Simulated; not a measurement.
# P, r2SCAN: a self-consistent calculation at fixed positions

Program: an electronic-structure code (development build), plane waves with its own PAW datasets. The system is an isolated atom, molecule or cluster in a periodic box.

## Input

Lengths are in Å, energies in eV and positions fractional. Keys for the starting density, mixing and convergence are left out.

```yaml
crystal:
  lattice:
    - [7.580902, 0.0, 0.0]
    - [0.0, 7.580902, 0.0]
    - [0.0, 0.0, 7.580902]
  atoms:
    - { symbol: P, position: [0.5, 0.5, 0.5], spin: 3.0 }
kpoints:
  mp_grid: { grid: [1, 1, 1], shift: [0.0, 0.0, 0.0] }
magnetization:
  spin_polarized: true
scf:
  occupations: { method: fermi_dirac }
hamiltonian:
  pseudopotentials: { kind: paw }
  xc: r2scan
basis:
  ecutwfc: 500
```

## Result

- Free energy: -755.7666 eV per cell, -755.7666 eV per atom (its zero depends on the PAW datasets)
- Energy extrapolated to zero smearing: -755.7666 eV per cell
- Valence electrons: 5
- k-points at the start of the run: 1
- Spin: collinear
- Total spin moment of the cell: about 3.0 μB

Electrons near each atom are the smooth valence density's integral over a sphere (radii in Å: P 1.39). The spheres may overlap, only waves up to 11 Å⁻¹ are summed, and the values aren't ionic charges. The spin moments are the program's own, from other spheres that don't overlap.

| Atom | Electrons | Spin moment, μB |
|---|---|---|
| P 1 | 3.74 | 3.00 |

Long-wave Fourier components of the smooth valence density, as its integral over the cell times exp(-iG·r), in electrons:

| h k l | d, Å | Re | Im |
|---|---|---|---|
| 0 0 1 | 7.581 | -4.20 | 0.00 |
| 0 1 0 | 7.581 | -4.20 | 0.00 |
| 1 0 0 | 7.581 | -4.20 | 0.00 |
| 0 1 1 | 5.361 | 3.53 | 0.00 |
| 0 1 -1 | 5.361 | 3.53 | 0.00 |
| 1 0 1 | 5.361 | 3.53 | 0.00 |
| 1 0 -1 | 5.361 | 3.53 | 0.00 |
| 1 1 0 | 5.361 | 3.53 | 0.00 |
| 1 -1 0 | 5.361 | 3.53 | 0.00 |
| 1 1 1 | 4.377 | -2.98 | 0.00 |
| 1 1 -1 | 4.377 | -2.98 | 0.00 |
| 1 -1 1 | 4.377 | -2.98 | 0.00 |
| 1 -1 -1 | 4.377 | -2.98 | 0.00 |
| 0 0 2 | 3.791 | 2.51 | 0.00 |

This state isn't known to be the ground state.
